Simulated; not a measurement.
# Pb2Bi2Cl2O4, a composed functional: a self-consistent calculation at fixed positions

Program: an electronic-structure code (development build), plane waves with its own PAW datasets. The cell is a slab in vacuum. It was generated, and needn't be a real material.

## Input

Lengths are in Å, energies in eV and positions fractional. Keys for the starting density, mixing and convergence are left out.

```yaml
crystal:
  lattice:
    - [6.857711, 0.0, 0.0]
    - [2.367817, 5.186658, 0.0]
    - [0.0, 0.0, 21.22118491]
  atoms:
    - { symbol: Pb, position: [0.776518, 0.614232, 0.40814544] }
    - { symbol: Pb, position: [0.204013, 0.391328, 0.53441168] }
    - { symbol: Bi, position: [0.180127, 0.931181, 0.4042564] }
    - { symbol: Bi, position: [0.813564, 0.111224, 0.53732773] }
    - { symbol: Cl, position: [0.491698, 0.268319, 0.40054314] }
    - { symbol: Cl, position: [0.495223, 0.731002, 0.53721249] }
    - { symbol: O, position: [0.007899, 0.751456, 0.46831036] }
    - { symbol: O, position: [0.99615, 0.252854, 0.59945686] }
    - { symbol: O, position: [0.98975, 0.265052, 0.46773196] }
    - { symbol: O, position: [0.968923, 0.774388, 0.59819285] }
kpoints:
  mp_grid: { grid: [3, 4, 1], shift: [0.0, 0.0, 0.0] }
magnetization:
  spin_polarized: false
scf:
  occupations: { method: fermi_dirac }
  lower_state_search: "off"
hamiltonian:
  pseudopotentials: { kind: paw }
  xc: { exchange: pbe, correlation: none }
efield:
  axis: 3
  dipole_correction: true
  amplitude: 0.008
basis:
  ecutwfc: 420
```

## Result

- Free energy: -52412.8053 eV per cell, -5241.2805 eV per atom (its zero depends on the PAW datasets)
- Energy extrapolated to zero smearing: -52412.6937 eV per cell
- Valence electrons: 96
- k-points at the start of the run: 7
- Spin: not polarised

Electrons near each atom are the smooth valence density's integral over a sphere (radii in Å: Pb 1.40, Bi 1.40, Cl 1.28, O 0.95). The spheres may overlap, only waves up to 11 Å⁻¹ are summed, and the values aren't ionic charges.

| Atom | Electrons |
|---|---|
| Pb 1 | 11.81 |
| Pb 2 | 11.86 |
| Bi 3 | 12.61 |
| Bi 4 | 12.70 |
| Cl 5 | 6.13 |
| Cl 6 | 6.10 |
| O 7 | 5.58 |
| O 8 | 5.42 |
| O 9 | 5.64 |
| O 10 | 5.39 |

Long-wave Fourier components of the smooth valence density, as the integral over the cell of the density times exp(-iG·r), in electrons:

| h k l | d, Å | Re | Im |
|---|---|---|---|
| 0 0 1 | 21.221 | -85.2 | -7.18 |
| 0 0 2 | 10.611 | 57.2 | 9.86 |
| 0 0 3 | 7.074 | -23.4 | -6.34 |
| 1 0 0 | 6.238 | 25.8 | 1.32 |
| 1 0 1 | 5.985 | -24.3 | 3.17 |
| 1 0 -1 | 5.985 | -22.0 | -5.54 |
| 1 0 2 | 5.378 | 17.9 | -5.36 |
| 1 0 -2 | 5.378 | 14.4 | 6.93 |
| 0 0 4 | 5.305 | -4.28 | -1.63 |
| 0 1 0 | 5.187 | 1.73 | -2.34 |
| 1 1 0 | 5.185 | 2.94 | -2.82 |
| 0 1 1 | 5.038 | 3.94 | 2.48 |
| 0 1 -1 | 5.038 | -6.21 | 3.48 |
| 1 1 1 | 5.037 | -8.22 | 1.38 |

This state isn't known to be the ground state.
